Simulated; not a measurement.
# Pb2F2Cl2, r2SCAN with spin-orbit coupling: a self-consistent calculation at fixed positions

Program: an electronic-structure code (development build), plane waves with its own PAW datasets. The cell is strained, with displaced atoms. It was generated, and needn't be a real material.

## Input

Lengths are in Å, energies in eV and positions fractional. Keys for the starting density, mixing and convergence are left out.

```yaml
crystal:
  lattice:
    - [4.00556, -0.03163, -0.036019]
    - [-0.03163, 4.073431, -0.021682]
    - [-0.063495, -0.038222, 7.025731]
  atoms:
    - { symbol: Pb, position: [0.994209, 0.495259, 0.196427] }
    - { symbol: Pb, position: [0.542043, 0.98447, 0.784305] }
    - { symbol: F, position: [0.034543, 0.498595, 0.653689] }
    - { symbol: F, position: [0.459218, 0.984298, 0.346168] }
    - { symbol: Cl, position: [0.993454, 0.062973, 0.013048] }
    - { symbol: Cl, position: [0.521333, 0.527566, 0.983847] }
kpoints:
  mp_grid: { grid: [5, 5, 3], shift: [0.0, 0.5, 0.5] }
magnetization:
  noncollinear: true
  spin_orbit: true
scf:
  occupations: { method: methfessel_paxton, width: 0.0509 }
hamiltonian:
  pseudopotentials: { kind: paw_fr }
  xc: r2scan
basis:
  ecutwfc: 500
```

## Result

- Free energy: -27558.3946 eV per cell, -4593.0658 eV per atom (its zero depends on the PAW datasets)
- Energy extrapolated to zero smearing: -27558.3946 eV per cell
- Valence electrons: 56
- k-points at the start of the run: 38
- Spin: spinor wavefunctions, with every site's spin moment under 0.01 μB

Electrons near each atom are the smooth valence density's integral over a sphere (radii in Å: Pb 1.40, F 0.96, Cl 1.28). The spheres may overlap, only waves up to 11 Å⁻¹ are summed, and the values aren't ionic charges.

| Atom | Electrons |
|---|---|
| Pb 1 | 12.25 |
| Pb 2 | 12.06 |
| F 3 | 6.64 |
| F 4 | 6.64 |
| Cl 5 | 6.72 |
| Cl 6 | 6.64 |

Long-wave Fourier components of the smooth valence density, as the integral over the cell of the density times exp(-iG·r), in electrons:

| h k l | d, Å | Re | Im |
|---|---|---|---|
| 0 0 1 | 7.025 | 10.9 | 0.47 |
| 0 1 0 | 4.073 | -0.38 | 0.21 |
| 1 0 0 | 4.005 | 0.43 | 0.67 |
| 0 1 -1 | 3.540 | -0.60 | -7.04 |
| 0 0 2 | 3.512 | -10.4 | -1.56 |
| 0 1 1 | 3.507 | -1.87 | 4.71 |
| 1 0 -1 | 3.506 | 3.17 | 10.3 |
| 1 0 1 | 3.452 | -1.04 | -4.30 |
| 1 -1 0 | 2.878 | -18.2 | 4.35 |
| 1 1 0 | 2.833 | -18.2 | -2.15 |
| 0 1 -2 | 2.674 | 0.25 | -16.7 |
| 1 -1 -1 | 2.668 | 11.7 | 1.38 |
| 1 0 -2 | 2.665 | 1.11 | 16.9 |
| 1 -1 1 | 2.659 | 4.03 | 2.02 |

This state isn't known to be the ground state.
